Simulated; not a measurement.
# BaF2, a composed functional: a self-consistent calculation at fixed positions

Program: an electronic-structure code (development build), plane waves with its own PAW datasets. The system is an isolated atom, molecule or cluster in a periodic box.

## Input

Lengths are in Å, energies in eV and positions fractional. Keys for the starting density, mixing and convergence are left out.

```yaml
crystal:
  lattice:
    - [13.282937, 0.0, 0.0]
    - [0.0, 13.282937, 0.0]
    - [0.0, 0.0, 13.282937]
  atoms:
    - { symbol: Ba, position: [0.5, 0.5, 0.5] }
    - { symbol: F, position: [0.6602312, 0.5, 0.611157274] }
    - { symbol: F, position: [0.3397688, 0.5, 0.611157274] }
kpoints:
  mp_grid: { grid: [1, 1, 1], shift: [0.0, 0.0, 0.0] }
magnetization:
  spin_polarized: false
scf:
  occupations: { method: fermi_dirac }
  lower_state_search: "off"
hamiltonian:
  pseudopotentials: { kind: paw }
  xc: { exchange: { rpbe: 0.11, rpw86: 0.89 }, correlation: lyp }
basis:
  ecutwfc: 420
```

## Result

- Free energy: -7629.0884 eV per cell, -2543.0295 eV per atom (its zero depends on the PAW datasets)
- Energy extrapolated to zero smearing: -7629.0884 eV per cell
- Valence electrons: 24
- k-points at the start of the run: 1
- Spin: not polarised

Electrons near each atom are the smooth valence density's integral over a sphere (radii in Å: Ba 1.40, F 0.96). The spheres may overlap, only waves up to 11 Å⁻¹ are summed, and the values aren't ionic charges.

| Atom | Electrons |
|---|---|
| Ba 1 | 7.25 |
| F 2 | 6.59 |
| F 3 | 6.59 |

Long-wave Fourier components of the smooth valence density, as its integral over the cell times exp(-iG·r), in electrons:

| h k l | d, Å | Re | Im |
|---|---|---|---|
| 0 0 1 | 13.283 | -19.8 | 9.70 |
| 0 1 0 | 13.283 | -23.3 | 0.00 |
| 1 0 0 | 13.283 | -16.3 | 0.00 |
| 0 1 1 | 9.393 | 19.2 | -9.51 |
| 0 1 -1 | 9.393 | 19.2 | 9.51 |
| 1 0 1 | 9.393 | 13.9 | -5.10 |
| 1 0 -1 | 9.393 | 13.9 | 5.10 |
| 1 1 0 | 9.393 | 15.8 | 0.00 |
| 1 -1 0 | 9.393 | 15.8 | 0.00 |
| 1 1 1 | 7.669 | -13.4 | 5.00 |
| 1 1 -1 | 7.669 | -13.4 | -5.00 |
| 1 -1 1 | 7.669 | -13.4 | 5.00 |
| 1 -1 -1 | 7.669 | -13.4 | -5.00 |
| 0 0 2 | 6.641 | 9.66 | -14.0 |

This state isn't known to be the ground state.
